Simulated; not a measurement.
# O4Li5BiC, r2SCAN: a self-consistent calculation at fixed positions

Program: an electronic-structure code (development build), plane waves with its own PAW datasets. The cell is a crystal's, with a point defect. It was generated, and needn't be a real material.

## Input

Lengths are in Å, energies in eV and positions fractional. Keys for the starting density, mixing and convergence are left out.

```yaml
crystal:
  lattice:
    - [0.081347, 4.261785, 0.061562]
    - [5.140642, -2.03319, 0.052206]
    - [1.968151, -0.044247, -5.48289]
  atoms:
    - { symbol: O, position: [0.511681, 0.00735, 0.927956] }
    - { symbol: O, position: [0.815096, 0.663714, 0.308292] }
    - { symbol: Li, position: [0.297516, 0.592039, 0.328463] }
    - { symbol: Bi, position: [0.013569, 0.003192, 0.984253] }
    - { symbol: Li, position: [0.727799, 0.410664, 0.658264] }
    - { symbol: O, position: [0.123819, 0.294605, 0.668313] }
    - { symbol: Li, position: [0.986824, 0.968683, 0.440961] }
    - { symbol: Li, position: [0.682277, 0.328869, 0.158334] }
    - { symbol: C, position: [0.864013, 0.699498, 0.815121] }
    - { symbol: O, position: [0.144513, 0.264745, 0.182159] }
    - { symbol: Li, position: [0.299804, 0.597475, 0.855904] }
kpoints:
  mp_grid: { grid: [5, 4, 3], shift: [0.0, 0.0, 0.5] }
magnetization:
  spin_polarized: false
scf:
  occupations: { method: fermi_dirac, width: 0.0449 }
  lower_state_search: "off"
hamiltonian:
  pseudopotentials: { kind: paw }
  xc: r2scan
basis:
  ecutwfc: 500
```

## Result

- Free energy: -15961.6566 eV per cell, -1451.0597 eV per atom (its zero depends on the PAW datasets)
- Energy extrapolated to zero smearing: -15961.6342 eV per cell
- Valence electrons: 58
- k-points at the start of the run: 31
- Spin: not polarised

Electrons near each atom are the smooth valence density's integral over a sphere (radii in Å: O 0.95, Li 1.40, Bi 1.40, C 1.06). The spheres may overlap, only waves up to 11 Å⁻¹ are summed, and the values aren't ionic charges.

| Atom | Electrons |
|---|---|
| O 1 | 5.69 |
| O 2 | 5.67 |
| Li 3 | 2.97 |
| Bi 4 | 13.39 |
| Li 5 | 3.43 |
| O 6 | 5.73 |
| Li 7 | 3.73 |
| Li 8 | 2.94 |
| C 9 | 3.56 |
| O 10 | 5.74 |
| Li 11 | 3.15 |

Long-wave Fourier components of the smooth valence density, as its integral over the cell times exp(-iG·r), in electrons:

| h k l | d, Å | Re | Im |
|---|---|---|---|
| 0 0 1 | 5.512 | 13.9 | 0.42 |
| 0 1 0 | 4.901 | 5.93 | -3.58 |
| 0 1 1 | 4.445 | 15.6 | 1.82 |
| 1 0 0 | 3.972 | 15.5 | -0.94 |
| 1 -1 0 | 3.842 | 14.1 | 0.98 |
| 1 -1 -1 | 3.405 | 3.89 | 4.27 |
| 1 0 1 | 3.395 | 2.95 | -3.09 |
| 0 1 -1 | 3.187 | 11.0 | -3.56 |
| 1 0 -1 | 3.074 | -0.35 | -0.08 |
| 1 -1 1 | 2.948 | -0.60 | -4.13 |
| 0 1 2 | 2.824 | 1.17 | 5.89 |
| 0 0 2 | 2.756 | -1.74 | 3.39 |
| 1 1 1 | 2.656 | 2.82 | 0.50 |
| 1 1 0 | 2.651 | -3.19 | -3.12 |

This state isn't known to be the ground state.
